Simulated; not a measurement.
# O4Pt4K4, r2SCAN: a self-consistent calculation at fixed positions

Program: an electronic-structure code (development build), plane waves with its own PAW datasets. The cell is a known structure type with other elements put in, at an estimated volume. It was generated, and needn't be a real material.

## Input

Lengths are in Å, energies in eV and positions fractional. Keys for the starting density, mixing and convergence are left out.

```yaml
crystal:
  lattice:
    - [0.0, 0.0, 5.330956]
    - [4.842415, -4.842415, 2.665478]
    - [4.842415, 4.842415, -2.665478]
  atoms:
    - { symbol: O, position: [0.2469, 0.2065, 0.2065] }
    - { symbol: O, position: [0.5466, 0.2065, 0.7935] }
    - { symbol: O, position: [0.2469, 0.7935, 0.7935] }
    - { symbol: O, position: [0.9596, 0.7935, 0.2065] }
    - { symbol: Pt, position: [0.398, 0.204, 0.5] }
    - { symbol: Pt, position: [0.398, 0.5, 0.796] }
    - { symbol: Pt, position: [0.102, 0.796, 0.5] }
    - { symbol: Pt, position: [0.102, 0.5, 0.204] }
    - { symbol: K, position: [0.7413, 0.1771, 0.1771] }
    - { symbol: K, position: [0.0816, 0.1771, 0.8229] }
    - { symbol: K, position: [0.7413, 0.8229, 0.8229] }
    - { symbol: K, position: [0.4358, 0.8229, 0.1771] }
kpoints:
  mp_grid: { grid: [4, 3, 3], shift: [0.5, 0.5, 0.5] }
magnetization:
  spin_polarized: false
scf:
  occupations: { method: cold, width: 0.0586 }
  lower_state_search: "off"
hamiltonian:
  pseudopotentials: { kind: paw }
  xc: r2scan
basis:
  ecutwfc: 500
```

## Result

- Free energy: -58589.6957 eV per cell, -4882.4746 eV per atom (its zero depends on the PAW datasets)
- Energy extrapolated to zero smearing: -58589.6954 eV per cell
- Valence electrons: 132
- k-points at the start of the run: 12
- Spin: not polarised

Electrons near each atom are the smooth valence density's integral over a sphere (radii in Å: O 0.95, Pt 1.40, K 1.40). The spheres may overlap, only waves up to 11 Å⁻¹ are summed, and the values aren't ionic charges.

| Atom | Electrons |
|---|---|
| O 1 | 5.68 |
| O 2 | 5.68 |
| O 3 | 5.68 |
| O 4 | 5.68 |
| Pt 5 | 16.99 |
| Pt 6 | 16.99 |
| Pt 7 | 16.99 |
| Pt 8 | 16.99 |
| K 9 | 7.90 |
| K 10 | 7.90 |
| K 11 | 7.90 |
| K 12 | 7.90 |

Long-wave Fourier components of the smooth valence density, as its integral over the cell times exp(-iG·r), in electrons:

| h k l | d, Å | Re | Im |
|---|---|---|---|
| 0 0 1 | 6.848 | -3.24 | 0.00 |
| 0 1 0 | 6.848 | -3.24 | 0.00 |
| 0 1 -1 | 4.842 | -9.86 | 0.00 |
| 0 1 1 | 4.842 | -9.86 | 0.00 |
| 1 0 0 | 4.670 | -0.80 | -34.7 |
| 1 0 -1 | 4.670 | -0.80 | 34.7 |
| 1 1 0 | 4.670 | -0.80 | 34.7 |
| 1 1 -1 | 4.670 | -0.80 | -34.7 |
| 0 0 2 | 3.424 | -25.7 | 0.00 |
| 0 2 0 | 3.424 | -25.7 | 0.00 |
| 1 0 1 | 3.362 | 0.01 | -7.01 |
| 1 0 -2 | 3.362 | 0.00 | 7.01 |
| 1 1 1 | 3.362 | 0.01 | 7.01 |
| 1 1 -2 | 3.362 | 0.00 | -7.01 |

This state isn't known to be the ground state.
